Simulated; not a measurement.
# S6Be2Cl2As4, r2SCAN: a self-consistent calculation at fixed positions

Program: an electronic-structure code (development build), plane waves with its own PAW datasets. The cell is a known structure type with other elements put in, at an estimated volume, with no exact symmetry. It was generated, and needn't be a real material.

## Input

Lengths are in Å, energies in eV and positions fractional. Keys for the starting density, mixing and convergence are left out.

```yaml
crystal:
  lattice:
    - [7.40829352, 0.02632892, -0.05001715]
    - [0.01355945, 3.7943342, 0.03899597]
    - [-2.42361981, 0.0944446, 10.2027665]
  atoms:
    - { symbol: S, position: [0.045076, 0.272657, 0.155766] }
    - { symbol: S, position: [0.967498, 0.764424, 0.871417] }
    - { symbol: Be, position: [0.047973, 0.276914, 0.414255] }
    - { symbol: Be, position: [0.918394, 0.763796, 0.603621] }
    - { symbol: S, position: [0.695719, 0.285649, 0.579313] }
    - { symbol: S, position: [0.334908, 0.768042, 0.416105] }
    - { symbol: S, position: [0.196426, 0.276372, 0.668611] }
    - { symbol: S, position: [0.789881, 0.720899, 0.331725] }
    - { symbol: Cl, position: [0.576872, 0.254591, 0.897917] }
    - { symbol: Cl, position: [0.402459, 0.732532, 0.095355] }
    - { symbol: As, position: [0.539005, 0.219217, 0.345595] }
    - { symbol: As, position: [0.456447, 0.796852, 0.656248] }
    - { symbol: As, position: [0.19995, 0.251755, 0.926244] }
    - { symbol: As, position: [0.81036, 0.748476, 0.082995] }
kpoints:
  mp_grid: { grid: [3, 5, 2], shift: [0.0, 0.5, 0.5] }
magnetization:
  spin_polarized: false
scf:
  occupations: { method: fermi_dirac }
  lower_state_search: "off"
hamiltonian:
  pseudopotentials: { kind: paw }
  xc: r2scan
basis:
  ecutwfc: 500
```

## Result

- Free energy: -27246.0693 eV per cell, -1946.1478 eV per atom (its zero depends on the PAW datasets)
- Energy extrapolated to zero smearing: -27245.9756 eV per cell
- Valence electrons: 114
- k-points at the start of the run: 15
- Spin: not polarised

Electrons near each atom are the smooth valence density's integral over a sphere (radii in Å: S 1.32, Be 1.31, Cl 1.28, As 1.40). The spheres may overlap, only waves up to 11 Å⁻¹ are summed, and the values aren't ionic charges.

| Atom | Electrons |
|---|---|
| S 1 | 5.13 |
| S 2 | 5.18 |
| Be 3 | 1.11 |
| Be 4 | 1.19 |
| S 5 | 5.22 |
| S 6 | 5.21 |
| S 7 | 5.14 |
| S 8 | 5.20 |
| Cl 9 | 6.16 |
| Cl 10 | 6.17 |
| As 11 | 13.68 |
| As 12 | 13.59 |
| As 13 | 13.59 |
| As 14 | 13.56 |

Long-wave Fourier components of the smooth valence density, as its integral over the cell times exp(-iG·r), in electrons:

| h k l | d, Å | Re | Im |
|---|---|---|---|
| 0 0 1 | 10.185 | 8.90 | -0.97 |
| 1 0 0 | 7.196 | -16.4 | -0.91 |
| 1 0 -1 | 6.672 | 5.05 | -1.23 |
| 1 0 1 | 5.312 | 34.1 | -2.27 |
| 0 0 2 | 5.092 | 7.06 | -0.18 |
| 1 0 -2 | 4.720 | -0.11 | 1.38 |
| 0 1 0 | 3.794 | 2.70 | -0.20 |
| 1 0 2 | 3.757 | 12.3 | -2.64 |
| 2 0 -1 | 3.678 | -17.9 | 0.20 |
| 2 0 0 | 3.598 | 3.22 | 2.20 |
| 0 1 1 | 3.579 | -1.87 | 1.83 |
| 0 1 -1 | 3.531 | -3.57 | -0.81 |
| 1 0 -3 | 3.398 | -30.7 | -3.31 |
| 0 0 3 | 3.395 | 21.4 | 0.72 |

This state isn't known to be the ground state.
